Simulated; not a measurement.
# YZn, r2SCAN: a self-consistent calculation at fixed positions

Program: an electronic-structure code (development build), plane waves with its own PAW datasets. The cell is a known structure type with other elements put in, at an estimated volume. It was generated, and needn't be a real material.

## Input

Lengths are in Å, energies in eV and positions fractional. Keys for the starting density, mixing and convergence are left out.

```yaml
crystal:
  lattice:
    - [3.472059, 0.0, 0.0]
    - [0.0, 3.472059, 0.0]
    - [0.0, 0.0, 3.472059]
  atoms:
    - { symbol: "Y", position: [0.5, 0.5, 0.5] }
    - { symbol: Zn, position: [0.0, 0.0, 0.0] }
kpoints:
  mp_grid: { grid: [5, 5, 5], shift: [0.5, 0.5, 0.5] }
magnetization:
  spin_polarized: false
scf:
  occupations: { method: fermi_dirac }
  lower_state_search: "off"
hamiltonian:
  pseudopotentials: { kind: paw }
  xc: r2scan
basis:
  ecutwfc: 500
```

## Result

- Free energy: -7186.1619 eV per cell, -3593.0809 eV per atom (its zero depends on the PAW datasets)
- Energy extrapolated to zero smearing: -7186.1304 eV per cell
- Valence electrons: 23
- k-points at the start of the run: 10
- Spin: not polarised

Electrons near each atom are the smooth valence density's integral over a sphere (radii in Å: Y 1.40, Zn 1.40). The spheres may overlap, only waves up to 11 Å⁻¹ are summed, and the values aren't ionic charges.

| Atom | Electrons |
|---|---|
| Y 1 | 8.87 |
| Zn 2 | 11.37 |

Long-wave Fourier components of the smooth valence density, as its integral over the cell times exp(-iG·r), in electrons:

| h k l | d, Å | Re | Im |
|---|---|---|---|
| 0 0 1 | 3.472 | 3.09 | 0.00 |
| 0 1 0 | 3.472 | 3.09 | 0.00 |
| 1 0 0 | 3.472 | 3.09 | 0.00 |
| 0 1 1 | 2.455 | 11.4 | 0.00 |
| 0 1 -1 | 2.455 | 11.4 | 0.00 |
| 1 0 1 | 2.455 | 11.4 | 0.00 |
| 1 0 -1 | 2.455 | 11.4 | 0.00 |
| 1 1 0 | 2.455 | 11.4 | 0.00 |
| 1 -1 0 | 2.455 | 11.4 | 0.00 |
| 1 1 1 | 2.005 | 3.35 | 0.00 |
| 1 1 -1 | 2.005 | 3.35 | 0.00 |
| 1 -1 1 | 2.005 | 3.35 | 0.00 |
| 1 -1 -1 | 2.005 | 3.35 | 0.00 |
| 0 0 2 | 1.736 | 7.64 | 0.00 |

This state isn't known to be the ground state.
